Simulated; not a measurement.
# Ge4Pt4Se4, PBE: a self-consistent calculation at fixed positions

Program: an electronic-structure code (development build), plane waves with its own PAW datasets. The cell is strained, with displaced atoms. It was generated, and needn't be a real material.

## Input

Lengths are in Å, energies in eV and positions fractional. Keys for the starting density, mixing and convergence are left out.

```yaml
crystal:
  lattice:
    - [5.841997, -0.05354, 0.145536]
    - [-0.054047, 5.672225, -0.028775]
    - [0.14498, -0.028396, 5.867736]
  atoms:
    - { symbol: Ge, position: [0.391274, 0.138488, 0.613283] }
    - { symbol: Ge, position: [0.621703, 0.857228, 0.116496] }
    - { symbol: Ge, position: [0.140606, 0.137329, 0.111481] }
    - { symbol: Ge, position: [0.893658, 0.857069, 0.61814] }
    - { symbol: Pt, position: [0.00526, 0.739314, 0.000916] }
    - { symbol: Pt, position: [0.00897, 0.263119, 0.513452] }
    - { symbol: Pt, position: [0.49848, 0.744973, 0.506561] }
    - { symbol: Pt, position: [0.487417, 0.26409, 0.005213] }
    - { symbol: Se, position: [0.634208, 0.367266, 0.397519] }
    - { symbol: Se, position: [0.375514, 0.628179, 0.876639] }
    - { symbol: Se, position: [0.869635, 0.372789, 0.874331] }
    - { symbol: Se, position: [0.112583, 0.634974, 0.3927] }
kpoints:
  mp_grid: { grid: [3, 3, 3], shift: [0.0, 0.0, 0.0] }
magnetization:
  spin_polarized: false
scf:
  occupations: { method: fermi_dirac }
  lower_state_search: "off"
hamiltonian:
  pseudopotentials: { kind: paw }
  xc: pbe
basis:
  ecutwfc: 420
```

## Result

- Free energy: -89150.0742 eV per cell, -7429.1729 eV per atom (its zero depends on the PAW datasets)
- Energy extrapolated to zero smearing: -89150.0644 eV per cell
- Valence electrons: 192
- k-points at the start of the run: 14
- Spin: not polarised

Electrons near each atom are the smooth valence density's integral over a sphere (radii in Å: Ge 1.40, Pt 1.40, Se 1.40). The spheres may overlap, only waves up to 11 Å⁻¹ are summed, and the values aren't ionic charges.

| Atom | Electrons |
|---|---|
| Ge 1 | 13.42 |
| Ge 2 | 13.24 |
| Ge 3 | 13.44 |
| Ge 4 | 13.42 |
| Pt 5 | 17.52 |
| Pt 6 | 17.57 |
| Pt 7 | 17.49 |
| Pt 8 | 17.59 |
| Se 9 | 15.55 |
| Se 10 | 15.69 |
| Se 11 | 15.65 |
| Se 12 | 15.67 |

Long-wave Fourier components of the smooth valence density, as the integral over the cell of the density times exp(-iG·r), in electrons:

| h k l | d, Å | Re | Im |
|---|---|---|---|
| 0 0 1 | 5.862 | -2.03 | 4.19 |
| 1 0 0 | 5.836 | 0.04 | -2.18 |
| 0 1 0 | 5.671 | -11.1 | 0.73 |
| 1 0 1 | 4.242 | -1.73 | -1.31 |
| 1 -1 0 | 4.105 | -3.06 | -4.52 |
| 0 1 -1 | 4.095 | -0.16 | 2.28 |
| 0 1 1 | 4.057 | 1.06 | -1.89 |
| 1 0 -1 | 4.037 | -1.25 | -3.16 |
| 1 1 0 | 4.030 | 0.14 | 0.48 |
| 1 -1 1 | 3.430 | 0.93 | -13.4 |
| 1 1 1 | 3.365 | 1.00 | 15.4 |
| 1 -1 -1 | 3.299 | 6.55 | -10.4 |
| 1 1 -1 | 3.279 | -2.82 | 9.12 |
| 0 0 2 | 2.931 | 52.7 | 0.91 |

This state isn't known to be the ground state.
